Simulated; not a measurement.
# Sb2Ho6Fe, PBE: a self-consistent calculation at fixed positions

Program: an electronic-structure code (development build), plane waves with its own PAW datasets. The cell matches entry 1531860 of the Crystallography Open Database, at 0.984 times its volume per atom.

## Input

Lengths are in Å, energies in eV and positions fractional. Keys for the starting density, mixing and convergence are left out.

```yaml
crystal:
  lattice:
    - [8.042794, 0.0, 0.0]
    - [-4.021397, 6.965268, 0.0]
    - [0.0, 0.0, 4.118388]
  atoms:
    - { symbol: Sb, position: [0.3333, 0.6667, 0.0] }
    - { symbol: Sb, position: [0.6667, 0.3333, 0.0] }
    - { symbol: Ho, position: [0.599, 0.0, 0.5] }
    - { symbol: Ho, position: [0.401, 0.401, 0.5] }
    - { symbol: Ho, position: [0.0, 0.599, 0.5] }
    - { symbol: Fe, position: [0.0, 0.0, 0.5] }
    - { symbol: Ho, position: [0.235, 0.0, 0.0] }
    - { symbol: Ho, position: [0.765, 0.765, 0.0] }
    - { symbol: Ho, position: [0.0, 0.235, 0.0] }
kpoints:
  mp_grid: { grid: [3, 3, 5], shift: [0.0, 0.0, 0.0] }
magnetization:
  spin_polarized: false
scf:
  occupations: { method: fermi_dirac }
  lower_state_search: "off"
hamiltonian:
  pseudopotentials: { kind: paw }
  xc: pbe
basis:
  ecutwfc: 420
```

## Result

- Free energy: -85356.2338 eV per cell, -9484.0260 eV per atom (its zero depends on the PAW datasets)
- Energy extrapolated to zero smearing: -85354.2784 eV per cell
- Valence electrons: 172
- k-points at the start of the run: 12
- Spin: not polarised

Electrons near each atom are the smooth valence density's integral over a sphere (radii in Å: Sb 1.40, Ho 1.40, Fe 1.40). The spheres may overlap, only waves up to 11 Å⁻¹ are summed, and the values aren't ionic charges.

| Atom | Electrons |
|---|---|
| Sb 1 | 13.32 |
| Sb 2 | 13.32 |
| Ho 3 | 18.96 |
| Ho 4 | 18.96 |
| Ho 5 | 18.96 |
| Fe 6 | 15.66 |
| Ho 7 | 19.07 |
| Ho 8 | 19.07 |
| Ho 9 | 19.07 |

Long-wave Fourier components of the smooth valence density, as its integral over the cell times exp(-iG·r), in electrons:

| h k l | d, Å | Re | Im |
|---|---|---|---|
| 0 1 0 | 6.965 | 12.3 | 0.00 |
| 1 0 0 | 6.965 | 12.3 | 0.00 |
| 1 -1 0 | 6.965 | 12.3 | 0.00 |
| 0 0 1 | 4.118 | 8.93 | 0.00 |
| 1 1 0 | 4.021 | 1.61 | 4.97 |
| 1 -2 0 | 4.021 | 1.61 | 4.97 |
| 2 -1 0 | 4.021 | 1.61 | -4.97 |
| 0 1 1 | 3.545 | 4.58 | 0.00 |
| 0 1 -1 | 3.545 | 4.58 | 0.00 |
| 1 0 1 | 3.545 | 4.58 | 0.00 |
| 1 0 -1 | 3.545 | 4.58 | 0.00 |
| 1 -1 1 | 3.545 | 4.57 | 0.00 |
| 1 -1 -1 | 3.545 | 4.57 | 0.00 |
| 0 2 0 | 3.483 | 12.5 | 0.00 |

This state isn't known to be the ground state.
